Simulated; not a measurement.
# Ir2S2Tl, RPBE with spin-orbit coupling: a self-consistent calculation at fixed positions

Program: an electronic-structure code (development build), plane waves with its own PAW datasets. The cell is a known structure type with other elements put in, at an estimated volume. It was generated, and needn't be a real material.

## Input

Lengths are in Å, energies in eV and positions fractional. Keys for the starting density, mixing and convergence are left out.

```yaml
crystal:
  lattice:
    - [0.0, 3.84060161, 0.0]
    - [3.84060161, 0.0, 0.0]
    - [1.9203013, 1.9203013, -6.4668365]
  atoms:
    - { symbol: Ir, position: [0.75, 0.25, 0.5], spin: 1, spin_axis: [0.27378, 0.27378, -0.922] }
    - { symbol: Ir, position: [0.25, 0.75, 0.5], spin: 1, spin_axis: [0.27378, 0.27378, -0.922] }
    - { symbol: S, position: [0.36, 0.36, 0.28] }
    - { symbol: S, position: [0.64, 0.64, 0.72] }
    - { symbol: Tl, position: [0.0, 0.0, 0.0] }
kpoints:
  mp_grid: { grid: [5, 5, 3], shift: [0.5, 0.5, 0.0] }
magnetization:
  noncollinear: true
  spin_orbit: true
scf:
  occupations: { method: fermi_dirac }
hamiltonian:
  pseudopotentials: { kind: paw_fr }
  xc: rpbe
basis:
  ecutwfc: 420
```

## Result

- Free energy: -37266.2484 eV per cell, -7453.2497 eV per atom (its zero depends on the PAW datasets)
- Energy extrapolated to zero smearing: -37266.1858 eV per cell
- Valence electrons: 59
- k-points at the start of the run: 24
- Spin: spinor wavefunctions, with every site's spin moment under 0.01 μB

Electrons near each atom are the smooth valence density's integral over a sphere (radii in Å: Ir 1.40, S 1.32, Tl 1.40). The spheres may overlap, only waves up to 11 Å⁻¹ are summed, and the values aren't ionic charges.

| Atom | Electrons |
|---|---|
| Ir 1 | 16.24 |
| Ir 2 | 16.24 |
| S 3 | 5.61 |
| S 4 | 5.61 |
| Tl 5 | 11.18 |

Long-wave Fourier components of the smooth valence density, as its integral over the cell times exp(-iG·r), in electrons:

| h k l | d, Å | Re | Im |
|---|---|---|---|
| 0 0 1 | 6.467 | -20.7 | 0.00 |
| 0 1 1 | 3.682 | 3.97 | 0.00 |
| 1 0 1 | 3.682 | 3.97 | 0.00 |
| 0 1 0 | 3.682 | 3.97 | 0.00 |
| 1 0 0 | 3.682 | 3.97 | 0.00 |
| 0 0 2 | 3.233 | 23.3 | 0.00 |
| 0 1 2 | 2.868 | 10.6 | 0.00 |
| 1 0 2 | 2.868 | 10.6 | 0.00 |
| 0 1 -1 | 2.868 | 10.6 | 0.00 |
| 1 0 -1 | 2.868 | 10.6 | 0.00 |
| 1 -1 0 | 2.716 | -7.46 | 0.00 |
| 1 1 1 | 2.716 | -7.46 | 0.00 |
| 1 1 2 | 2.504 | 21.1 | 0.00 |
| 1 -1 1 | 2.504 | 21.1 | 0.00 |

This state isn't known to be the ground state.
